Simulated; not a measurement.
# I2Ti2O4H8, a composed functional: a self-consistent calculation at fixed positions

Program: an electronic-structure code (development build), plane waves with its own PAW datasets. The cell is a known structure type with other elements put in, then strained and with its atoms displaced. It was generated, and needn't be a real material.

## Input

Lengths are in Å, energies in eV and positions fractional. Keys for the starting density, mixing and convergence are left out.

```yaml
crystal:
  lattice:
    - [5.65801, -0.117253, 0.075558]
    - [2.635677, 6.439, 0.061105]
    - [1.184752, 3.185461, 6.159413]
  atoms:
    - { symbol: I, position: [0.232078, 0.133107, 0.225182] }
    - { symbol: I, position: [0.754212, 0.858444, 0.776543] }
    - { symbol: Ti, position: [0.306667, 0.397716, 0.488173] }
    - { symbol: Ti, position: [0.683789, 0.604516, 0.517163] }
    - { symbol: O, position: [0.982514, 0.708842, 0.306454] }
    - { symbol: O, position: [0.010636, 0.291955, 0.700667] }
    - { symbol: O, position: [0.614192, 0.484817, 0.300575] }
    - { symbol: O, position: [0.390034, 0.52324, 0.699012] }
    - { symbol: H, position: [0.984243, 0.711129, 0.15881] }
    - { symbol: H, position: [0.008956, 0.298013, 0.827153] }
    - { symbol: H, position: [0.056325, 0.826683, 0.280412] }
    - { symbol: H, position: [0.927367, 0.189949, 0.706164] }
    - { symbol: H, position: [0.55588, 0.638224, 0.1702] }
    - { symbol: H, position: [0.445322, 0.361214, 0.822935] }
    - { symbol: H, position: [0.73113, 0.340586, 0.268738] }
    - { symbol: H, position: [0.273194, 0.631859, 0.745207] }
kpoints:
  mp_grid: { grid: [4, 3, 3], shift: [0.5, 0.5, 0.5] }
magnetization:
  spin_polarized: false
scf:
  occupations: { method: fermi_dirac }
  lower_state_search: "off"
hamiltonian:
  pseudopotentials: { kind: paw }
  xc: { exchange: r2scan, correlation: pbe }
basis:
  ecutwfc: 500
```

## Result

- Free energy: -22464.0872 eV per cell, -1404.0055 eV per atom (its zero depends on the PAW datasets)
- Energy extrapolated to zero smearing: -22463.9464 eV per cell
- Valence electrons: 90
- k-points at the start of the run: 18
- Spin: not polarised

Electrons near each atom are the smooth valence density's integral over a sphere (radii in Å: I 1.40, Ti 1.40, O 0.95, H 0.66). The spheres may overlap, only waves up to 11 Å⁻¹ are summed, and the values aren't ionic charges.

| Atom | Electrons |
|---|---|
| I 1 | 15.10 |
| I 2 | 15.10 |
| Ti 3 | 10.98 |
| Ti 4 | 11.08 |
| O 5 | 6.03 |
| O 6 | 6.15 |
| O 7 | 5.98 |
| O 8 | 6.09 |
| H 9 | 0.89 |
| H 10 | 1.21 |
| H 11 | 1.02 |
| H 12 | 1.04 |
| H 13 | 0.98 |
| H 14 | 0.95 |
| H 15 | 0.78 |
| H 16 | 1.06 |

Long-wave Fourier components of the smooth valence density, as its integral over the cell times exp(-iG·r), in electrons:

| h k l | d, Å | Re | Im |
|---|---|---|---|
| 0 0 1 | 6.130 | -22.1 | 0.41 |
| 0 1 0 | 5.742 | -13.0 | 0.78 |
| 0 1 1 | 5.733 | 11.3 | -1.10 |
| 1 0 0 | 5.281 | -1.77 | 0.35 |
| 1 1 0 | 4.714 | -16.6 | -1.79 |
| 1 1 1 | 4.687 | -13.1 | -1.10 |
| 1 0 -1 | 4.015 | 23.5 | 1.41 |
| 1 0 1 | 3.987 | -11.7 | -1.04 |
| 0 1 -1 | 3.461 | 27.0 | 0.82 |
| 0 1 2 | 3.456 | -23.8 | 0.29 |
| 1 -1 -1 | 3.390 | 18.2 | 0.06 |
| 1 -1 0 | 3.383 | 36.6 | 0.91 |
| 1 2 1 | 3.356 | -10.1 | -0.57 |
| 0 2 1 | 3.246 | -27.0 | -0.82 |

This state isn't known to be the ground state.
